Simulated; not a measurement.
# Si8Se8Zr8, r2SCAN: a self-consistent calculation at fixed positions

Program: an electronic-structure code (development build), plane waves with its own PAW datasets. The cell is strained, with displaced atoms. It was generated, and needn't be a real material.

## Input

Lengths are in Å, energies in eV and positions fractional. Keys for the starting density, mixing and convergence are left out.

```yaml
crystal:
  lattice:
    - [7.227057, 3.600518, 0.039746]
    - [-0.024641, 7.250319, 0.04521]
    - [0.019771, 0.052146, 8.450747]
  atoms:
    - { symbol: Si, position: [0.04354, 0.008554, 0.027351] }
    - { symbol: Si, position: [0.990035, 0.513557, 0.02663] }
    - { symbol: Si, position: [0.505854, 0.261522, 0.978821] }
    - { symbol: Si, position: [0.511308, 0.720172, 0.016891] }
    - { symbol: Si, position: [0.238897, 0.140983, 0.011822] }
    - { symbol: Si, position: [0.257559, 0.672232, 0.995202] }
    - { symbol: Si, position: [0.744331, 0.360712, 0.007846] }
    - { symbol: Si, position: [0.704127, 0.915469, 0.024756] }
    - { symbol: Se, position: [0.241491, 0.369344, 0.644357] }
    - { symbol: Se, position: [0.23839, 0.84304, 0.625746] }
    - { symbol: Se, position: [0.752899, 0.139616, 0.595314] }
    - { symbol: Se, position: [0.760071, 0.630251, 0.602324] }
    - { symbol: Se, position: [0.989008, 0.257544, 0.365597] }
    - { symbol: Se, position: [0.002928, 0.783436, 0.376418] }
    - { symbol: Se, position: [0.469843, 0.015832, 0.354484] }
    - { symbol: Se, position: [0.491427, 0.523716, 0.376495] }
    - { symbol: Zr, position: [0.27337, 0.391082, 0.21577] }
    - { symbol: Zr, position: [0.215813, 0.9012, 0.233897] }
    - { symbol: Zr, position: [0.750058, 0.126409, 0.275702] }
    - { symbol: Zr, position: [0.779294, 0.679912, 0.239031] }
    - { symbol: Zr, position: [0.974559, 0.242368, 0.779356] }
    - { symbol: Zr, position: [0.024715, 0.720783, 0.761539] }
    - { symbol: Zr, position: [0.478403, 0.039085, 0.734498] }
    - { symbol: Zr, position: [0.487158, 0.547072, 0.750454] }
kpoints:
  mp_grid: { grid: [3, 3, 2], shift: [0.5, 0.0, 0.0] }
magnetization:
  spin_polarized: false
scf:
  occupations: { method: gaussian, width: 0.0216 }
  lower_state_search: "off"
hamiltonian:
  pseudopotentials: { kind: paw }
  xc: r2scan
basis:
  ecutwfc: 500
```

## Result

- Free energy: -82515.2333 eV per cell, -3438.1347 eV per atom (its zero depends on the PAW datasets)
- Energy extrapolated to zero smearing: -82515.2331 eV per cell
- Valence electrons: 256
- k-points at the start of the run: 10
- Spin: not polarised

Electrons near each atom are the smooth valence density's integral over a sphere (radii in Å: Si 1.40, Se 1.40, Zr 1.40). The spheres may overlap, only waves up to 11 Å⁻¹ are summed, and the values aren't ionic charges.

| Atom | Electrons |
|---|---|
| Si 1 | 4.27 |
| Si 2 | 3.68 |
| Si 3 | 3.75 |
| Si 4 | 3.68 |
| Si 5 | 3.79 |
| Si 6 | 3.99 |
| Si 7 | 3.67 |
| Si 8 | 3.66 |
| Se 9 | 15.31 |
| Se 10 | 15.35 |
| Se 11 | 15.20 |
| Se 12 | 15.11 |
| Se 13 | 15.18 |
| Se 14 | 15.41 |
| Se 15 | 15.20 |
| Se 16 | 15.13 |
| Zr 17 | 10.17 |
| Zr 18 | 10.63 |
| Zr 19 | 10.17 |
| Zr 20 | 10.35 |
| Zr 21 | 10.08 |
| Zr 22 | 10.10 |
| Zr 23 | 9.99 |
| Zr 24 | 10.17 |

Long-wave Fourier components of the smooth valence density, as the integral over the cell of the density times exp(-iG·r), in electrons:

| h k l | d, Å | Re | Im |
|---|---|---|---|
| 0 0 1 | 8.450 | -54.0 | -6.03 |
| 1 0 0 | 7.239 | 4.77 | -5.33 |
| 0 1 0 | 6.500 | 2.20 | 2.69 |
| 1 1 0 | 6.465 | 7.96 | 2.95 |
| 1 0 1 | 5.511 | 4.58 | -7.76 |
| 1 0 -1 | 5.485 | -5.75 | -5.52 |
| 0 1 1 | 5.175 | -1.45 | -12.6 |
| 1 1 1 | 5.168 | -4.92 | -1.18 |
| 0 1 -1 | 5.130 | -2.98 | 7.65 |
| 1 1 -1 | 5.102 | -6.65 | -2.80 |
| 0 0 2 | 4.225 | -45.2 | -2.07 |
| 1 -1 0 | 4.030 | -1.40 | -1.52 |
| 2 1 0 | 4.005 | 6.72 | -4.34 |
| 1 0 2 | 3.657 | -4.70 | 13.9 |

This state isn't known to be the ground state.
